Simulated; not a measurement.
# I6Si2, a composed functional: a self-consistent calculation at fixed positions

Program: an electronic-structure code (development build), plane waves with its own PAW datasets. The cell is strained, with displaced atoms. It was generated, and needn't be a real material.

## Input

Lengths are in Å, energies in eV and positions fractional. Keys for the starting density, mixing and convergence are left out.

```yaml
crystal:
  lattice:
    - [7.184292, 0.008439, -0.047881]
    - [-3.584837, 6.062439, -0.058905]
    - [-3.639183, 1.919156, 7.513437]
  atoms:
    - { symbol: I, position: [0.771752, 0.902627, 0.258183] }
    - { symbol: I, position: [0.095135, 0.590919, 0.263313] }
    - { symbol: I, position: [0.387081, 0.233245, 0.254207] }
    - { symbol: I, position: [0.256503, 0.099868, 0.733532] }
    - { symbol: I, position: [0.904567, 0.40105, 0.731553] }
    - { symbol: I, position: [0.591262, 0.741865, 0.74673] }
    - { symbol: Si, position: [0.048219, 0.939216, 0.164588] }
    - { symbol: Si, position: [0.950052, 0.042011, 0.84386] }
kpoints:
  mp_grid: { grid: [2, 2, 1], shift: [0, 0, 0] }
magnetization:
  spin_polarized: false
scf:
  occupations: { method: fermi_dirac }
hamiltonian:
  pseudopotentials: { kind: paw }
  xc: { preset: r2scan0, exx: 0.117 }
total_charge: 1
basis:
  ecutwfc: 500
```

## Result

The hybrid ran on the mesh above. Its free energy and density were then corrected to a 3×3×3 mesh, by adding the change that an r2SCAN run showed between the two meshes.

- Free energy: -46452.4024 eV per cell, -5806.5503 eV per atom (its zero depends on the PAW datasets)
- Valence electrons: 109
- k-points at the start of the run: 4
- Spin: not polarised

Electrons near each atom are the smooth valence density's integral over a sphere (radii in Å: I 1.40, Si 1.40). The spheres may overlap, only waves up to 11 Å⁻¹ are summed, and the values aren't ionic charges.

| Atom | Electrons |
|---|---|
| I 1 | 15.13 |
| I 2 | 15.07 |
| I 3 | 15.13 |
| I 4 | 15.00 |
| I 5 | 15.03 |
| I 6 | 15.06 |
| Si 7 | 3.76 |
| Si 8 | 3.37 |

Long-wave Fourier components of the smooth valence density, as its integral over the cell times exp(-iG·r), in electrons:

| h k l | d, Å | Re | Im |
|---|---|---|---|
| 0 0 1 | 7.515 | -2.75 | -0.23 |
| 1 -1 -1 | 5.952 | 7.26 | 2.17 |
| 1 0 0 | 5.928 | 7.36 | -1.68 |
| 0 1 0 | 5.896 | 5.57 | -0.43 |
| 1 0 -1 | 5.482 | 6.74 | 4.45 |
| 1 -1 0 | 5.421 | 9.50 | -1.13 |
| 0 1 1 | 5.282 | 8.25 | -0.99 |
| 0 1 -1 | 4.185 | -2.27 | 2.59 |
| 1 -1 -2 | 4.158 | -2.46 | 0.38 |
| 1 0 1 | 4.115 | -4.98 | -2.83 |
| 0 0 2 | 3.757 | -71.7 | -1.79 |
| 1 0 -2 | 3.688 | -1.53 | 1.69 |
| 1 -1 1 | 3.645 | -0.18 | -0.75 |
| 2 -1 -1 | 3.592 | -28.2 | 2.68 |

This state isn't known to be the ground state.
